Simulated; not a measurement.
# ZnF6Sn, r2SCAN: a self-consistent calculation at fixed positions

Program: an electronic-structure code (development build), plane waves with its own PAW datasets. The cell is a slab in vacuum. It was generated, and needn't be a real material.

## Input

Lengths are in Å, energies in eV and positions fractional. Keys for the starting density, mixing and convergence are left out.

```yaml
crystal:
  lattice:
    - [7.591607, 0.0, 0.0]
    - [-0.007144, -5.540094, 0.0]
    - [0.0, 0.0, 19.21393446]
  atoms:
    - { symbol: Zn, position: [0.296608, 0.746797, 0.5142223] }
    - { symbol: F, position: [0.186916, 0.151391, 0.44238727] }
    - { symbol: F, position: [0.910824, 0.072729, 0.53603854] }
    - { symbol: F, position: [0.053583, 0.508913, 0.50914164] }
    - { symbol: F, position: [0.392678, 0.2973, 0.55761273] }
    - { symbol: F, position: [0.578588, 0.376701, 0.45503772] }
    - { symbol: F, position: [0.554638, 0.928612, 0.50269597] }
    - { symbol: Sn, position: [0.79184, 0.80465, 0.51333615] }
kpoints:
  mp_grid: { grid: [3, 3, 1], shift: [0.5, 0.5, 0.0] }
magnetization:
  spin_polarized: false
scf:
  occupations: { method: fermi_dirac }
  lower_state_search: "off"
hamiltonian:
  pseudopotentials: { kind: paw }
  xc: r2scan
efield:
  axis: 3
  dipole_correction: true
basis:
  ecutwfc: 500
```

## Result

- Free energy: -14212.2481 eV per cell, -1776.5310 eV per atom (its zero depends on the PAW datasets)
- Energy extrapolated to zero smearing: -14212.0794 eV per cell
- Valence electrons: 68
- k-points at the start of the run: 5
- Spin: not polarised

Electrons near each atom are the smooth valence density's integral over a sphere (radii in Å: Zn 1.40, F 0.96, Sn 1.40). The spheres may overlap, only waves up to 11 Å⁻¹ are summed, and the values aren't ionic charges.

| Atom | Electrons |
|---|---|
| Zn 1 | 10.37 |
| F 2 | 6.47 |
| F 3 | 6.77 |
| F 4 | 6.54 |
| F 5 | 6.49 |
| F 6 | 6.46 |
| F 7 | 6.71 |
| Sn 8 | 12.50 |

Long-wave Fourier components of the smooth valence density, as the integral over the cell of the density times exp(-iG·r), in electrons:

| h k l | d, Å | Re | Im |
|---|---|---|---|
| 0 0 1 | 19.214 | -65.8 | 2.23 |
| 0 0 2 | 9.607 | 59.8 | -4.38 |
| 1 0 0 | 7.592 | -2.91 | -2.40 |
| 1 0 1 | 7.061 | 2.02 | 2.35 |
| 1 0 -1 | 7.061 | 3.24 | 1.56 |
| 0 0 3 | 6.405 | -50.9 | 6.38 |
| 1 0 2 | 5.956 | -0.76 | -1.66 |
| 1 0 -2 | 5.956 | -2.97 | 0.23 |
| 0 1 0 | 5.540 | 5.77 | 4.19 |
| 0 1 1 | 5.323 | -7.73 | -4.49 |
| 0 1 -1 | 5.323 | -3.54 | -5.68 |
| 1 0 3 | 4.895 | -0.62 | 0.72 |
| 1 0 -3 | 4.895 | 2.18 | -2.73 |
| 0 0 4 | 4.803 | 40.3 | -8.18 |

This state isn't known to be the ground state.
